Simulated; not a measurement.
# Nd2Sb4Cu2, PBE: a self-consistent calculation at fixed positions

Program: an electronic-structure code (development build), plane waves with its own PAW datasets. The cell matches entry 1526714 of the Crystallography Open Database, at 0.986 times its volume per atom.

## Input

Lengths are in Å, energies in eV and positions fractional. Keys for the starting density, mixing and convergence are left out.

```yaml
crystal:
  lattice:
    - [4.26964922, 0.0, 0.0]
    - [0.0, 4.26964922, 0.0]
    - [0.0, 0.0, 10.02071095]
  atoms:
    - { symbol: Nd, position: [0.25, 0.25, 0.2518], spin: 3.0 }
    - { symbol: Nd, position: [0.75, 0.75, 0.7482], spin: -3.0 }
    - { symbol: Sb, position: [0.25, 0.25, 0.6561] }
    - { symbol: Sb, position: [0.75, 0.75, 0.3439] }
    - { symbol: Sb, position: [0.75, 0.25, 0.5] }
    - { symbol: Sb, position: [0.25, 0.75, 0.5] }
    - { symbol: Cu, position: [0.75, 0.25, 0.0], spin: 1.0 }
    - { symbol: Cu, position: [0.25, 0.75, 0.0], spin: -1.0 }
kpoints:
  mp_grid: { grid: [4, 4, 2], shift: [0.0, 0.0, 0.5] }
magnetization:
  spin_polarized: true
scf:
  occupations: { method: fermi_dirac }
hamiltonian:
  pseudopotentials: { kind: paw }
  xc: pbe
basis:
  ecutwfc: 420
```

## Result

- Free energy: -53843.0454 eV per cell, -6730.3807 eV per atom (its zero depends on the PAW datasets)
- Energy extrapolated to zero smearing: -53842.8388 eV per cell
- Valence electrons: 126
- k-points at the start of the run: 16 (the crystal's symmetry wasn't imposed)
- Spin: collinear
- Total spin moment of the cell: about 0.0 μB

Electrons near each atom are the smooth valence density's integral over a sphere (radii in Å: Nd 1.40, Sb 1.40, Cu 1.40). The spheres may overlap, only waves up to 11 Å⁻¹ are summed, and the values aren't ionic charges. The spin moments are the program's own, from other spheres that don't overlap.

| Atom | Electrons | Spin moment, μB |
|---|---|---|
| Nd 1 | 11.68 | 3.35 |
| Nd 2 | 11.68 | -3.35 |
| Sb 3 | 13.56 | 0.02 |
| Sb 4 | 13.56 | -0.02 |
| Sb 5 | 13.69 | 0.00 |
| Sb 6 | 13.69 | 0.00 |
| Cu 7 | 18.10 | 0.00 |
| Cu 8 | 18.10 | 0.00 |

Long-wave Fourier components of the smooth valence density, as its integral over the cell times exp(-iG·r), in electrons:

| h k l | d, Å | Re | Im |
|---|---|---|---|
| 0 0 1 | 10.021 | -7.29 | 0.00 |
| 0 0 2 | 5.010 | 28.6 | 0.00 |
| 0 1 1 | 3.928 | 0.48 | 0.00 |
| 0 1 -1 | 3.928 | -0.48 | 0.00 |
| 1 0 1 | 3.928 | 0.48 | 0.00 |
| 1 0 -1 | 3.928 | -0.48 | 0.00 |
| 0 0 3 | 3.340 | 30.9 | 0.00 |
| 0 1 2 | 3.250 | -16.9 | 0.00 |
| 0 1 -2 | 3.250 | 16.9 | 0.00 |
| 1 0 2 | 3.250 | -16.9 | 0.00 |
| 1 0 -2 | 3.250 | 16.9 | 0.00 |
| 1 1 0 | 3.019 | 15.9 | 0.00 |
| 1 -1 0 | 3.019 | -15.9 | -0.01 |
| 1 1 1 | 2.891 | 21.1 | 0.00 |

This state isn't known to be the ground state. An open f shell has many self-consistent states, and a run often ends in a higher one.
